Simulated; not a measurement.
# Pt4Sn8, r2SCAN: a self-consistent calculation at fixed positions

Program: an electronic-structure code (development build), plane waves with its own PAW datasets. The cell is a slab in vacuum. It was generated, and needn't be a real material.

## Input

Lengths are in Å, energies in eV and positions fractional. Keys for the starting density, mixing and convergence are left out.

```yaml
crystal:
  lattice:
    - [4.614176, 0.0, 0.0]
    - [-0.022063, -4.540944, 0.0]
    - [0.0, 0.0, 28.59815149]
  atoms:
    - { symbol: Pt, position: [0.832185, 0.11755, 0.29722201] }
    - { symbol: Pt, position: [0.337366, 0.582144, 0.41225556] }
    - { symbol: Pt, position: [0.923756, 0.086901, 0.52749238] }
    - { symbol: Pt, position: [0.381193, 0.538278, 0.64832276] }
    - { symbol: Sn, position: [0.911619, 0.602945, 0.35627457] }
    - { symbol: Sn, position: [0.402432, 0.08446, 0.47305372] }
    - { symbol: Sn, position: [0.892084, 0.561939, 0.58736932] }
    - { symbol: Sn, position: [0.39534, 0.07404, 0.69827226] }
    - { symbol: Sn, position: [0.381846, 0.100876, 0.35195902] }
    - { symbol: Sn, position: [0.879352, 0.592028, 0.4658524] }
    - { symbol: Sn, position: [0.391256, 0.037459, 0.58709889] }
    - { symbol: Sn, position: [0.87442, 0.539408, 0.70277799] }
kpoints:
  mp_grid: { grid: [4, 4, 1], shift: [0.5, 0.0, 0.0] }
magnetization:
  spin_polarized: false
scf:
  occupations: { method: fermi_dirac, width: 0.1001 }
  lower_state_search: "off"
hamiltonian:
  pseudopotentials: { kind: paw }
  xc: r2scan
efield:
  axis: 3
  dipole_correction: true
  amplitude: -0.278
basis:
  ecutwfc: 500
```

## Result

- Free energy: -98457.5769 eV per cell, -8204.7981 eV per atom (its zero depends on the PAW datasets)
- Energy extrapolated to zero smearing: -98457.4712 eV per cell
- Valence electrons: 184
- k-points at the start of the run: 8
- Spin: not polarised

Electrons near each atom are the smooth valence density's integral over a sphere (radii in Å: Pt 1.40, Sn 1.40). The spheres may overlap, only waves up to 11 Å⁻¹ are summed, and the values aren't ionic charges.

| Atom | Electrons |
|---|---|
| Pt 1 | 16.85 |
| Pt 2 | 17.15 |
| Pt 3 | 17.06 |
| Pt 4 | 17.16 |
| Sn 5 | 12.25 |
| Sn 6 | 12.22 |
| Sn 7 | 12.19 |
| Sn 8 | 12.25 |
| Sn 9 | 12.21 |
| Sn 10 | 12.26 |
| Sn 11 | 12.21 |
| Sn 12 | 12.16 |

Long-wave Fourier components of the smooth valence density, as its integral over the cell times exp(-iG·r), in electrons:

| h k l | d, Å | Re | Im |
|---|---|---|---|
| 0 0 1 | 28.598 | -125 | 4.60 |
| 0 0 2 | 14.299 | 13.2 | -0.85 |
| 0 0 3 | 9.533 | 41.1 | -5.76 |
| 0 0 4 | 7.149 | -14.7 | 4.65 |
| 0 0 5 | 5.720 | -22.6 | 2.83 |
| 0 0 6 | 4.766 | 16.3 | -4.55 |
| 1 0 0 | 4.614 | 1.09 | -2.35 |
| 1 0 1 | 4.555 | 8.90 | -5.11 |
| 1 0 -1 | 4.555 | -11.7 | 16.5 |
| 0 1 0 | 4.541 | -3.56 | -6.65 |
| 0 1 1 | 4.485 | -2.29 | -12.0 |
| 0 1 -1 | 4.485 | 8.47 | 13.9 |
| 1 0 2 | 4.391 | 2.75 | -0.75 |
| 1 0 -2 | 4.391 | 7.64 | -11.7 |

This state isn't known to be the ground state.
